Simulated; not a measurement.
# Cu2Na2S4, r2SCAN: a self-consistent calculation at fixed positions

Program: an electronic-structure code (development build), plane waves with its own PAW datasets. The cell is a known structure type with other elements put in, at an estimated volume. It was generated, and needn't be a real material.

## Input

Lengths are in Å, energies in eV and positions fractional. Keys for the starting density, mixing and convergence are left out.

```yaml
crystal:
  lattice:
    - [1.71251194, 2.9661564, 0.0]
    - [-3.42502389, 5.93231279, 0.0]
    - [-1.71251194, 0.98871582, 6.77303823]
  atoms:
    - { symbol: Cu, position: [0.0, 0.0, 0.0] }
    - { symbol: Cu, position: [0.0, 0.5, 0.0] }
    - { symbol: Na, position: [0.5, 0.0, 0.5] }
    - { symbol: Na, position: [0.5, 0.5, 0.5] }
    - { symbol: S, position: [0.274, 0.226, 0.822] }
    - { symbol: S, position: [0.274, 0.726, 0.822] }
    - { symbol: S, position: [0.726, 0.274, 0.178] }
    - { symbol: S, position: [0.726, 0.774, 0.178] }
kpoints:
  mp_grid: { grid: [6, 3, 3], shift: [0.0, 0.5, 0.5] }
magnetization:
  spin_polarized: true
scf:
  occupations: { method: gaussian, width: 0.2372 }
hamiltonian:
  pseudopotentials: { kind: paw }
  xc: r2scan
basis:
  ecutwfc: 500
```

## Result

- Free energy: -19866.2929 eV per cell, -2483.2866 eV per atom (its zero depends on the PAW datasets)
- Energy extrapolated to zero smearing: -19866.2118 eV per cell
- Valence electrons: 80
- k-points at the start of the run: 20
- Spin: collinear, with every site's spin moment under 0.01 μB

Electrons near each atom are the smooth valence density's integral over a sphere (radii in Å: Cu 1.40, Na 1.40, S 1.32). The spheres may overlap, only waves up to 11 Å⁻¹ are summed, and the values aren't ionic charges.

| Atom | Electrons |
|---|---|
| Cu 1 | 18.97 |
| Cu 2 | 18.97 |
| Na 3 | 8.23 |
| Na 4 | 8.23 |
| S 5 | 5.39 |
| S 6 | 5.39 |
| S 7 | 5.39 |
| S 8 | 5.39 |

Long-wave Fourier components of the smooth valence density, as its integral over the cell times exp(-iG·r), in electrons:

| h k l | d, Å | Re | Im |
|---|---|---|---|
| 0 0 1 | 6.773 | 28.2 | 0.00 |
| 0 0 2 | 3.386 | 36.4 | 0.00 |
| 0 2 1 | 2.935 | 14.0 | 0.00 |
| 1 0 0 | 2.935 | 14.0 | 0.00 |
| 1 2 0 | 2.935 | 14.0 | 0.00 |
| 0 2 0 | 2.847 | 32.1 | 0.00 |
| 1 0 -1 | 2.847 | 32.2 | 0.00 |
| 1 2 1 | 2.847 | 32.2 | 0.00 |
| 1 0 1 | 2.562 | 45.5 | 0.00 |
| 1 2 -1 | 2.562 | 45.5 | 0.00 |
| 0 2 2 | 2.562 | 45.5 | 0.00 |
| 0 2 -1 | 2.396 | 9.49 | 0.00 |
| 1 0 -2 | 2.396 | 9.51 | 0.00 |
| 1 2 2 | 2.396 | 9.51 | 0.00 |

This state isn't known to be the ground state.
